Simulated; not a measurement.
# K2CaC2O6, PBE: a self-consistent calculation at fixed positions

Program: an electronic-structure code (development build), plane waves with its own PAW datasets. The cell is strained, with displaced atoms. It was generated, and needn't be a real material.

## Input

Lengths are in Å, energies in eV and positions fractional. Keys for the starting density, mixing and convergence are left out.

```yaml
crystal:
  lattice:
    - [5.442658, -0.127415, -0.020157]
    - [-2.831673, 4.935065, -0.039097]
    - [-2.78076, 1.623683, 6.12218]
  atoms:
    - { symbol: K, position: [0.198939, 0.785764, 0.626392] }
    - { symbol: K, position: [0.798414, 0.210593, 0.383937] }
    - { symbol: Ca, position: [0.998049, 0.006145, 0.999097] }
    - { symbol: C, position: [0.588255, 0.407497, 0.763618] }
    - { symbol: C, position: [0.39744, 0.598891, 0.229194] }
    - { symbol: O, position: [0.741712, 0.284117, 0.754671] }
    - { symbol: O, position: [0.746986, 0.690937, 0.758406] }
    - { symbol: O, position: [0.325073, 0.276622, 0.762681] }
    - { symbol: O, position: [0.261278, 0.720311, 0.238381] }
    - { symbol: O, position: [0.690028, 0.739464, 0.236026] }
    - { symbol: O, position: [0.302954, 0.3152, 0.265309] }
kpoints:
  mp_grid: { grid: [4, 4, 3], shift: [0.5, 0.0, 0.0] }
magnetization:
  spin_polarized: false
scf:
  occupations: { method: fermi_dirac }
  lower_state_search: "off"
hamiltonian:
  pseudopotentials: { kind: paw }
  xc: pbe
total_charge: -1
basis:
  ecutwfc: 420
```

## Result

- Free energy: -8796.9757 eV per cell, -799.7251 eV per atom (its zero depends on the PAW datasets)
- Energy extrapolated to zero smearing: -8796.9077 eV per cell
- Valence electrons: 73
- k-points at the start of the run: 24
- Spin: not polarised

Electrons near each atom are the smooth valence density's integral over a sphere (radii in Å: K 1.40, Ca 1.40, C 1.06, O 0.95). The spheres may overlap, only waves up to 11 Å⁻¹ are summed, and the values aren't ionic charges.

| Atom | Electrons |
|---|---|
| K 1 | 7.89 |
| K 2 | 7.88 |
| Ca 3 | 8.54 |
| C 4 | 5.68 |
| C 5 | 5.55 |
| O 6 | 5.86 |
| O 7 | 5.85 |
| O 8 | 6.06 |
| O 9 | 5.97 |
| O 10 | 5.89 |
| O 11 | 5.86 |

Long-wave Fourier components of the smooth valence density, as its integral over the cell times exp(-iG·r), in electrons:

| h k l | d, Å | Re | Im |
|---|---|---|---|
| 0 0 1 | 6.127 | -0.58 | 0.40 |
| 0 1 0 | 4.729 | -1.73 | 0.09 |
| 1 -1 -1 | 4.680 | -2.52 | 0.60 |
| 1 0 0 | 4.496 | -0.18 | 0.47 |
| 1 -1 0 | 4.290 | 8.17 | -0.88 |
| 0 1 1 | 4.264 | 9.71 | 0.56 |
| 1 0 -1 | 4.183 | 9.27 | -1.05 |
| 0 1 -1 | 3.377 | -1.40 | 1.52 |
| 1 -1 -2 | 3.329 | -0.95 | 0.13 |
| 1 0 1 | 3.244 | -2.36 | 1.41 |
| 0 0 2 | 3.064 | -24.9 | 0.75 |
| 1 -1 1 | 2.933 | 25.9 | 0.03 |
| 1 0 -2 | 2.910 | 23.4 | 0.42 |
| 0 1 2 | 2.905 | 27.5 | -1.19 |

This state isn't known to be the ground state.
